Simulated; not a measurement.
# K2Se4Ga2, a composed functional: a self-consistent calculation at fixed positions

Program: an electronic-structure code (development build), plane waves with its own PAW datasets. The cell is a known structure type with other elements put in, then strained and with its atoms displaced. It was generated, and needn't be a real material.

## Input

Lengths are in Å, energies in eV and positions fractional. Keys for the starting density, mixing and convergence are left out.

```yaml
crystal:
  lattice:
    - [3.588922, -0.058883, 0.026145]
    - [-1.845455, 3.100919, 0.01364]
    - [0.128018, 0.151031, 17.788127]
  atoms:
    - { symbol: K, position: [0.006867, 0.005723, 0.003401] }
    - { symbol: K, position: [0.028114, 0.993611, 0.504071] }
    - { symbol: Se, position: [0.351612, 0.668068, 0.150074] }
    - { symbol: Se, position: [0.692218, 0.341914, 0.652813] }
    - { symbol: Se, position: [0.347593, 0.645832, 0.349784] }
    - { symbol: Se, position: [0.669235, 0.344154, 0.84088] }
    - { symbol: Ga, position: [0.977838, 0.971281, 0.256255] }
    - { symbol: Ga, position: [0.995764, 0.993917, 0.750098] }
kpoints:
  mp_grid: { grid: [6, 6, 1], shift: [0.0, 0.5, 0.5] }
magnetization:
  spin_polarized: false
scf:
  occupations: { method: fermi_dirac }
  lower_state_search: "off"
hamiltonian:
  pseudopotentials: { kind: paw }
  xc: { exchange: r2scan, correlation: pbesol }
basis:
  ecutwfc: 500
```

## Result

- Free energy: -32622.8756 eV per cell, -4077.8594 eV per atom (its zero depends on the PAW datasets)
- Energy extrapolated to zero smearing: -32622.8381 eV per cell
- Valence electrons: 108
- k-points at the start of the run: 18
- Spin: not polarised

Electrons near each atom are the smooth valence density's integral over a sphere (radii in Å: K 1.40, Se 1.40, Ga 1.40). The spheres may overlap, only waves up to 11 Å⁻¹ are summed, and the values aren't ionic charges.

| Atom | Electrons |
|---|---|
| K 1 | 7.83 |
| K 2 | 7.85 |
| Se 3 | 14.97 |
| Se 4 | 15.08 |
| Se 5 | 15.09 |
| Se 6 | 15.13 |
| Ga 7 | 11.72 |
| Ga 8 | 11.81 |

Long-wave Fourier components of the smooth valence density, as the integral over the cell of the density times exp(-iG·r), in electrons:

| h k l | d, Å | Re | Im |
|---|---|---|---|
| 0 0 1 | 17.785 | -1.00 | 0.70 |
| 0 0 2 | 8.892 | -29.4 | -0.30 |
| 0 0 3 | 5.928 | 0.99 | -3.08 |
| 0 0 4 | 4.446 | -6.65 | -4.47 |
| 0 0 5 | 3.557 | 0.43 | 0.83 |
| 1 -1 0 | 3.143 | 9.21 | 0.20 |
| 1 -1 1 | 3.097 | 32.5 | -2.64 |
| 1 -1 -1 | 3.093 | -32.3 | 3.91 |
| 0 1 0 | 3.070 | 3.95 | 1.93 |
| 1 0 0 | 3.053 | 6.04 | 2.48 |
| 0 1 1 | 3.034 | 31.9 | 0.28 |
| 1 0 1 | 3.020 | -31.0 | 2.88 |
| 0 1 -1 | 3.016 | -30.7 | 0.51 |
| 1 0 -1 | 2.999 | 28.7 | -2.83 |

This state isn't known to be the ground state.
